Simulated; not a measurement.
# Cu2Ba2Te5Y2, a composed functional: a self-consistent calculation at fixed positions

Program: an electronic-structure code (development build), plane waves with its own PAW datasets. The cell is a crystal's, with a point defect. It was generated, and needn't be a real material.

## Input

Lengths are in Å, energies in eV and positions fractional. Keys for the starting density, mixing and convergence are left out.

```yaml
crystal:
  lattice:
    - [4.424377, -0.010994, -0.003545]
    - [2.230556, -7.618973, -0.026726]
    - [0.009091, -0.038304, -11.493205]
  atoms:
    - { symbol: Cu, position: [0.478704, 0.062619, 0.750345] }
    - { symbol: Cu, position: [0.542129, 0.934614, 0.252601] }
    - { symbol: Ba, position: [0.752778, 0.500001, 0.749513] }
    - { symbol: Ba, position: [0.248883, 0.494819, 0.250115] }
    - { symbol: Te, position: [0.363807, 0.280029, 0.943785] }
    - { symbol: Te, position: [0.642136, 0.720919, 0.442522] }
    - { symbol: Te, position: [0.649566, 0.722633, 0.062112] }
    - { symbol: "Y", position: [0.997662, 0.007893, 0.99586] }
    - { symbol: "Y", position: [0.990519, 0.000411, 0.497525] }
    - { symbol: Te, position: [0.077653, 0.858937, 0.746811] }
    - { symbol: Te, position: [0.935793, 0.141605, 0.245517] }
kpoints:
  mp_grid: { grid: [4, 3, 2], shift: [0.0, 0.5, 0.5] }
magnetization:
  spin_polarized: false
scf:
  occupations: { method: fermi_dirac }
  lower_state_search: "off"
hamiltonian:
  pseudopotentials: { kind: paw }
  xc: { exchange: pbe, correlation: none }
basis:
  ecutwfc: 420
```

## Result

- Free energy: -67027.2772 eV per cell, -6093.3888 eV per atom (its zero depends on the PAW datasets)
- Energy extrapolated to zero smearing: -67027.2461 eV per cell
- Valence electrons: 160
- k-points at the start of the run: 12
- Spin: not polarised

Electrons near each atom are the smooth valence density's integral over a sphere (radii in Å: Cu 1.40, Ba 1.40, Te 1.40, Y 1.40). The spheres may overlap, only waves up to 11 Å⁻¹ are summed, and the values aren't ionic charges.

| Atom | Electrons |
|---|---|
| Cu 1 | 18.27 |
| Cu 2 | 18.36 |
| Ba 3 | 7.30 |
| Ba 4 | 7.32 |
| Te 5 | 14.21 |
| Te 6 | 14.20 |
| Te 7 | 14.20 |
| Y 8 | 8.77 |
| Y 9 | 8.72 |
| Te 10 | 14.25 |
| Te 11 | 14.26 |

Long-wave Fourier components of the smooth valence density, as its integral over the cell times exp(-iG·r), in electrons:

| h k l | d, Å | Re | Im |
|---|---|---|---|
| 0 0 1 | 11.493 | 14.1 | -5.80 |
| 0 1 0 | 7.613 | 46.5 | 13.9 |
| 0 1 1 | 6.366 | 4.42 | -12.8 |
| 0 1 -1 | 6.328 | -9.41 | -15.3 |
| 0 0 2 | 5.747 | -28.9 | 8.16 |
| 0 1 2 | 4.601 | -16.8 | 7.08 |
| 0 1 -2 | 4.572 | -33.0 | 9.35 |
| 1 1 0 | 4.254 | -20.4 | -7.20 |
| 1 0 0 | 4.243 | -18.9 | 11.6 |
| 1 1 1 | 3.994 | -22.5 | 12.4 |
| 1 1 -1 | 3.985 | 9.08 | 4.01 |
| 1 0 -1 | 3.981 | -22.3 | -9.84 |
| 1 0 1 | 3.980 | 9.86 | -6.34 |
| 0 0 3 | 3.831 | 5.20 | -10.3 |

This state isn't known to be the ground state.
